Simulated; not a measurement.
# Sn2Lu2Ag2Be, r2SCAN: a self-consistent calculation at fixed positions

Program: an electronic-structure code (development build), plane waves with its own PAW datasets. The cell is a crystal's, with a point defect. It was generated, and needn't be a real material.

## Input

Lengths are in Å, energies in eV and positions fractional. Keys for the starting density, mixing and convergence are left out.

```yaml
crystal:
  lattice:
    - [4.777177, -0.008497, -0.064465]
    - [-2.395947, 4.243798, 0.073391]
    - [-0.100585, 0.074154, 7.407232]
  atoms:
    - { symbol: Sn, position: [0.345518, 0.653744, 0.30452] }
    - { symbol: Sn, position: [0.619349, 0.318386, 0.7904] }
    - { symbol: Lu, position: [0.03817, 0.997203, 0.999296] }
    - { symbol: Lu, position: [0.002817, 0.019778, 0.487527] }
    - { symbol: Ag, position: [0.365831, 0.65021, 0.671361] }
    - { symbol: Ag, position: [0.702937, 0.391898, 0.200673] }
    - { symbol: Be, position: [0.533258, 0.330297, 0.484639] }
kpoints:
  mp_grid: { grid: [4, 4, 3], shift: [0.0, 0.0, 0.5] }
magnetization:
  spin_polarized: false
scf:
  occupations: { method: cold, width: 0.1928 }
  lower_state_search: "off"
hamiltonian:
  pseudopotentials: { kind: paw }
  xc: r2scan
basis:
  ecutwfc: 500
```

## Result

- Free energy: -56865.2618 eV per cell, -8123.6088 eV per atom (its zero depends on the PAW datasets)
- Energy extrapolated to zero smearing: -56865.2589 eV per cell
- Valence electrons: 118
- k-points at the start of the run: 26
- Spin: not polarised

Electrons near each atom are the smooth valence density's integral over a sphere (radii in Å: Sn 1.40, Lu 1.40, Ag 1.40, Be 1.31). The spheres may overlap, only waves up to 11 Å⁻¹ are summed, and the values aren't ionic charges.

| Atom | Electrons |
|---|---|
| Sn 1 | 12.42 |
| Sn 2 | 12.47 |
| Lu 3 | 22.73 |
| Lu 4 | 23.01 |
| Ag 5 | 18.22 |
| Ag 6 | 18.24 |
| Be 7 | 2.36 |

Long-wave Fourier components of the smooth valence density, as its integral over the cell times exp(-iG·r), in electrons:

| h k l | d, Å | Re | Im |
|---|---|---|---|
| 0 0 1 | 7.404 | -5.69 | -2.80 |
| 0 1 0 | 4.239 | 8.48 | -1.32 |
| 1 -1 0 | 4.167 | 23.8 | -3.45 |
| 1 0 0 | 4.155 | 10.4 | -3.21 |
| 0 1 1 | 3.710 | -1.23 | -6.45 |
| 0 0 2 | 3.702 | 3.32 | -6.25 |
| 1 -1 -1 | 3.684 | 7.05 | -23.3 |
| 0 1 -1 | 3.648 | 5.18 | -12.6 |
| 1 0 -1 | 3.645 | -5.11 | 16.6 |
| 1 0 1 | 3.603 | 12.3 | 1.74 |
| 1 -1 1 | 3.581 | -8.26 | -20.4 |
| 0 1 2 | 2.816 | 53.7 | 9.50 |
| 1 -1 -2 | 2.814 | 39.4 | -4.06 |
| 1 0 -2 | 2.784 | 46.1 | -14.0 |

This state isn't known to be the ground state.
